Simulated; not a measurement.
# Hg6I2C2, a composed functional: a self-consistent calculation at fixed positions

Program: an electronic-structure code (development build), plane waves with its own PAW datasets. The cell is a known structure type with other elements put in, then strained and with its atoms displaced. It was generated, and needn't be a real material.

## Input

Lengths are in Å, energies in eV and positions fractional. Keys for the starting density, mixing and convergence are left out.

```yaml
crystal:
  lattice:
    - [3.504622, 6.064485, 0.007559]
    - [-3.501107, 6.062456, 0.003943]
    - [0.003219, 0.00591, 6.235687]
  atoms:
    - { symbol: Hg, position: [0.167972, 0.145015, 0.230537] }
    - { symbol: Hg, position: [0.880032, 0.27045, 0.669146] }
    - { symbol: Hg, position: [0.710871, 0.150578, 0.21959] }
    - { symbol: Hg, position: [0.87731, 0.833285, 0.759019] }
    - { symbol: Hg, position: [0.163519, 0.682926, 0.277315] }
    - { symbol: Hg, position: [0.311497, 0.845811, 0.750778] }
    - { symbol: I, position: [0.681795, 0.621189, 0.229514] }
    - { symbol: I, position: [0.324879, 0.341036, 0.756492] }
    - { symbol: C, position: [0.016469, 0.012496, 0.985938] }
    - { symbol: C, position: [0.996742, 0.004246, 0.454033] }
kpoints:
  mp_grid: { grid: [2, 2, 2], shift: [0, 0, 0] }
magnetization:
  spin_polarized: false
scf:
  occupations: { method: fermi_dirac, width: 0.0541 }
hamiltonian:
  pseudopotentials: { kind: paw }
  xc:
    exchange: pbe
    correlation: pbe
    exx: { coeff: 0.406, omega: 0.144 }
total_charge: -1
basis:
  ecutwfc: 420
```

## Result

The hybrid ran on the mesh above. Its free energy and density were then corrected to a 3×3×3 mesh, by adding the change that a PBE run showed between the two meshes.

- Free energy: -98433.7909 eV per cell, -9843.3791 eV per atom (its zero depends on the PAW datasets)
- Valence electrons: 163
- k-points at the start of the run: 8
- Spin: not polarised

Electrons near each atom are the smooth valence density's integral over a sphere (radii in Å: Hg 1.40, I 1.40, C 1.06). The spheres may overlap, only waves up to 11 Å⁻¹ are summed, and the values aren't ionic charges.

| Atom | Electrons |
|---|---|
| Hg 1 | 18.60 |
| Hg 2 | 18.67 |
| Hg 3 | 18.60 |
| Hg 4 | 18.55 |
| Hg 5 | 18.57 |
| Hg 6 | 18.57 |
| I 7 | 15.10 |
| I 8 | 15.10 |
| C 9 | 3.40 |
| C 10 | 3.55 |

Long-wave Fourier components of the smooth valence density, as its integral over the cell times exp(-iG·r), in electrons:

| h k l | d, Å | Re | Im |
|---|---|---|---|
| 0 0 1 | 6.236 | -2.35 | -2.14 |
| 1 0 0 | 6.068 | 26.5 | -5.36 |
| 0 1 0 | 6.065 | 18.7 | -2.40 |
| 1 1 0 | 6.064 | 24.9 | -2.03 |
| 1 0 1 | 4.353 | -1.23 | 1.77 |
| 1 1 1 | 4.351 | -9.92 | 0.78 |
| 0 1 1 | 4.348 | 0.24 | 7.00 |
| 0 1 -1 | 4.348 | 7.89 | -1.91 |
| 1 0 -1 | 4.345 | -12.6 | -2.77 |
| 1 1 -1 | 4.343 | -1.54 | 6.44 |
| 1 -1 0 | 3.503 | 3.26 | 0.52 |
| 2 1 0 | 3.502 | 3.61 | 6.62 |
| 1 2 0 | 3.500 | 1.70 | -1.28 |
| 0 0 2 | 3.118 | -85.2 | -13.0 |

This state isn't known to be the ground state.
